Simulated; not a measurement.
# PtNiF6, r2SCAN +U with spin-orbit coupling: a self-consistent calculation at fixed positions

Program: an electronic-structure code (development build), plane waves with its own PAW datasets. The cell is a known structure type with other elements put in, then strained and with its atoms displaced. It was generated, and needn't be a real material.

## Input

Lengths are in Å, energies in eV and positions fractional. Keys for the starting density, mixing and convergence are left out.

```yaml
crystal:
  lattice:
    - [4.765763, 0.084224, -0.113193]
    - [-2.309941, 4.173187, 0.098715]
    - [-0.155844, -2.76413, 4.816231]
  atoms:
    - { symbol: Pt, position: [0.010797, 0.001954, 0.005444] }
    - { symbol: Ni, position: [0.487582, 0.996084, 0.487335], spin: 2, spin_axis: [-0.02805, -0.49757, 0.86697] }
    - { symbol: F, position: [0.297746, 0.210479, 0.734451] }
    - { symbol: F, position: [0.548389, 0.838032, 0.729807] }
    - { symbol: F, position: [0.91236, 0.458321, 0.723978] }
    - { symbol: F, position: [0.724804, 0.855818, 0.297319] }
    - { symbol: F, position: [0.415378, 0.171994, 0.240965] }
    - { symbol: F, position: [0.119046, 0.541613, 0.257922] }
kpoints:
  mp_grid: { grid: [5, 5, 4], shift: [0.0, 0.0, 0.0] }
magnetization:
  noncollinear: true
  spin_orbit: true
scf:
  occupations: { method: fermi_dirac }
hamiltonian:
  pseudopotentials: { kind: paw_fr }
  xc: r2scan
  hubbard:
    projectors: all-electron-ortho-atomic
    sites: [{ species: Ni, l: d, u_eff: 2.92 }]
basis:
  ecutwfc: 500
```

## Result

- Free energy: -23207.9297 eV per cell, -2900.9912 eV per atom (its zero depends on the PAW datasets)
- Energy extrapolated to zero smearing: -23207.9183 eV per cell
- Valence electrons: 78
- k-points at the start of the run: 100
- Spin: spinor wavefunctions
- Total spin moment of the cell: about (0.0, -1.0, 1.7) μB

Electrons near each atom are the smooth valence density's integral over a sphere (radii in Å: Pt 1.40, Ni 1.38, F 0.96). The spheres may overlap, only waves up to 11 Å⁻¹ are summed, and the values aren't ionic charges. The spin moments are the program's own, under a smooth weight round each atom that overlaps its neighbours', so an atom can show some of a neighbour's spin and they needn't add up to the total.

| Atom | Electrons | Spin moment (x, y, z), μB |
|---|---|---|
| Pt 1 | 16.55 | 0.02, -0.11, 0.18 |
| Ni 2 | 18.64 | -0.05, -0.77, 1.34 |
| F 3 | 6.65 | 0.00, -0.06, 0.11 |
| F 4 | 6.70 | 0.00, -0.06, 0.10 |
| F 5 | 6.65 | 0.00, -0.05, 0.08 |
| F 6 | 6.71 | 0.00, -0.07, 0.11 |
| F 7 | 6.78 | 0.00, -0.05, 0.09 |
| F 8 | 6.71 | 0.00, -0.07, 0.11 |

Eigenvalues of the Hubbard occupation matrices (spin and orbital together):

- Ni 2 3d: 0.14 0.17 0.86 0.96 0.97 0.98 0.99 1.00 1.00 1.00

Long-wave Fourier components of the smooth valence density, as its integral over the cell times exp(-iG·r), in electrons:

| h k l | d, Å | Re | Im |
|---|---|---|---|
| 0 0 1 | 4.840 | -5.71 | -1.51 |
| 0 1 -1 | 4.024 | -5.25 | 1.18 |
| 1 0 0 | 4.010 | -6.06 | -4.04 |
| 1 -1 0 | 3.982 | -5.08 | 0.77 |
| 1 0 -1 | 3.691 | 27.1 | -1.55 |
| 0 1 0 | 3.677 | 26.2 | -1.03 |
| 1 -1 1 | 3.485 | 25.6 | -1.95 |
| 1 -1 -1 | 2.782 | 22.4 | -1.44 |
| 0 1 -2 | 2.722 | 26.2 | -1.11 |
| 1 0 1 | 2.708 | 21.4 | -1.23 |
| 1 1 -1 | 2.457 | 8.26 | 1.05 |
| 1 0 -2 | 2.425 | 2.08 | 2.91 |
| 0 0 2 | 2.420 | -6.77 | 0.26 |
| 0 1 1 | 2.414 | -1.17 | -4.23 |

This state isn't known to be the ground state.
